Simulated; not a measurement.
# H4Ti2Fe2, a composed functional: a self-consistent calculation at fixed positions

Program: an electronic-structure code (development build), plane waves with its own PAW datasets. The cell matches entry 1525207 of the Crystallography Open Database, at 1.005 times its volume per atom.

## Input

Lengths are in Å, energies in eV and positions fractional. Keys for the starting density, mixing and convergence are left out.

```yaml
crystal:
  lattice:
    - [4.71579, 0.0, 0.0]
    - [-0.577444, 4.669203, 0.0]
    - [0.0, 0.0, 2.839691]
  atoms:
    - { symbol: H, position: [0.0, 0.0, 0.0] }
    - { symbol: Ti, position: [0.274, 0.231, 0.5] }
    - { symbol: Ti, position: [0.726, 0.769, 0.5] }
    - { symbol: H, position: [0.5, 0.0, 0.0] }
    - { symbol: H, position: [0.0, 0.5, 0.5] }
    - { symbol: H, position: [0.5, 0.5, 0.0] }
    - { symbol: Fe, position: [0.2, 0.736, 0.0] }
    - { symbol: Fe, position: [0.8, 0.264, 0.0] }
kpoints:
  mp_grid: { grid: [4, 4, 6], shift: [0.5, 0.5, 0.5] }
magnetization:
  spin_polarized: false
scf:
  occupations: { method: fermi_dirac }
  lower_state_search: "off"
hamiltonian:
  pseudopotentials: { kind: paw }
  xc: { exchange: rpw86, correlation: lyp }
basis:
  ecutwfc: 420
```

## Result

- Free energy: -14120.3725 eV per cell, -1765.0466 eV per atom (its zero depends on the PAW datasets)
- Energy extrapolated to zero smearing: -14120.2747 eV per cell
- Valence electrons: 60
- k-points at the start of the run: 24
- Spin: not polarised

Electrons near each atom are the smooth valence density's integral over a sphere (radii in Å: H 0.66, Ti 1.40, Fe 1.40). The spheres may overlap, only waves up to 11 Å⁻¹ are summed, and the values aren't ionic charges.

| Atom | Electrons |
|---|---|
| H 1 | 0.80 |
| Ti 2 | 11.12 |
| Ti 3 | 11.12 |
| H 4 | 0.75 |
| H 5 | 0.73 |
| H 6 | 0.73 |
| Fe 7 | 16.11 |
| Fe 8 | 16.11 |

Long-wave Fourier components of the smooth valence density, as its integral over the cell times exp(-iG·r), in electrons:

| h k l | d, Å | Re | Im |
|---|---|---|---|
| 1 0 0 | 4.680 | 5.70 | 0.00 |
| 0 1 0 | 4.669 | -0.14 | 0.00 |
| 1 -1 0 | 3.529 | -8.52 | 0.00 |
| 1 1 0 | 3.120 | 6.57 | 0.00 |
| 0 0 1 | 2.840 | 9.56 | 0.00 |
| 1 0 1 | 2.428 | 6.86 | 0.00 |
| 1 0 -1 | 2.428 | 6.86 | 0.00 |
| 0 1 1 | 2.426 | -2.07 | 0.00 |
| 0 1 -1 | 2.426 | -2.07 | 0.00 |
| 2 0 0 | 2.340 | -24.7 | 0.00 |
| 0 2 0 | 2.335 | -28.2 | 0.00 |
| 1 -1 1 | 2.212 | -27.5 | 0.00 |
| 1 -1 -1 | 2.212 | -27.5 | 0.00 |
| 2 -1 0 | 2.203 | -13.9 | 0.00 |

This state isn't known to be the ground state.
